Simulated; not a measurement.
# EuF3Cs, LDA +U with spin-orbit coupling: a self-consistent calculation at fixed positions

Program: an electronic-structure code (development build), plane waves with its own PAW datasets. The cell is a known structure type with other elements put in, at an estimated volume, with no exact symmetry. It was generated, and needn't be a real material.

## Input

Lengths are in Å, energies in eV and positions fractional. Keys for the starting density, mixing and convergence are left out.

```yaml
crystal:
  lattice:
    - [4.93484947, 0.0, 0.0]
    - [0.0, 4.93484947, 0.0]
    - [0.0, 0.0, 4.93484947]
  atoms:
    - { symbol: Eu, position: [0.989241956, 0.002796254, 0.001611232] }
    - { symbol: F, position: [0.493345387, 0.030848177, 0.006640757] }
    - { symbol: F, position: [0.00170971, 0.49634271, 0.006716709] }
    - { symbol: F, position: [0.014297676, 0.000599454, 0.482677137] }
    - { symbol: Cs, position: [0.516442697, 0.485995769, 0.496373495] }
kpoints:
  mp_grid: { grid: [4, 4, 4], shift: [0.0, 0.0, 0.0] }
magnetization:
  noncollinear: true
  spin_orbit: true
scf:
  occupations: { method: fermi_dirac }
hamiltonian:
  pseudopotentials: { kind: paw_fr }
  xc: lda
  hubbard:
    projectors: all-electron-ortho-atomic
    sites: [{ species: Eu, l: f, u: 5.08, j: 0.41 }]
basis:
  ecutwfc: 420
```

## Result

- Free energy: -16467.3167 eV per cell, -3293.4633 eV per atom (its zero depends on the PAW datasets)
- Energy extrapolated to zero smearing: -16467.2428 eV per cell
- Valence electrons: 47
- k-points at the start of the run: 36
- Spin: spinor wavefunctions, with every site's spin moment under 0.01 μB

Electrons near each atom are the smooth valence density's integral over a sphere (radii in Å: Eu 1.40, F 0.96, Cs 1.40). The spheres may overlap, only waves up to 11 Å⁻¹ are summed, and the values aren't ionic charges.

| Atom | Electrons |
|---|---|
| Eu 1 | 14.62 |
| F 2 | 6.64 |
| F 3 | 6.64 |
| F 4 | 6.64 |
| Cs 5 | 6.65 |

Eigenvalues of the Hubbard occupation matrices (spin and orbital together):

- Eu 1 4f: 0.00 0.00 0.00 0.00 0.01 0.01 0.29 0.29 1.00 1.00 1.00 1.00 1.00 1.00

Long-wave Fourier components of the smooth valence density, as the integral over the cell of the density times exp(-iG·r), in electrons:

| h k l | d, Å | Re | Im |
|---|---|---|---|
| 0 0 1 | 4.935 | 14.0 | -1.53 |
| 0 1 0 | 4.935 | 13.8 | -2.17 |
| 1 0 0 | 4.935 | 13.9 | 0.54 |
| 0 1 1 | 3.490 | 8.65 | -1.77 |
| 0 1 -1 | 3.490 | 8.78 | -0.45 |
| 1 0 1 | 3.490 | 8.77 | -0.12 |
| 1 0 -1 | 3.490 | 8.88 | 1.22 |
| 1 1 0 | 3.490 | 8.83 | 0.76 |
| 1 -1 0 | 3.490 | 8.84 | -1.51 |
| 1 1 1 | 2.849 | -9.37 | 1.47 |
| 1 1 -1 | 2.849 | -9.33 | 2.04 |
| 1 -1 1 | 2.849 | -9.33 | 0.40 |
| 1 -1 -1 | 2.849 | -9.14 | 0.97 |
| 0 0 2 | 2.467 | 24.2 | 0.18 |

A later search on this cell and these settings reached a lower state, so the state above isn't the ground state.
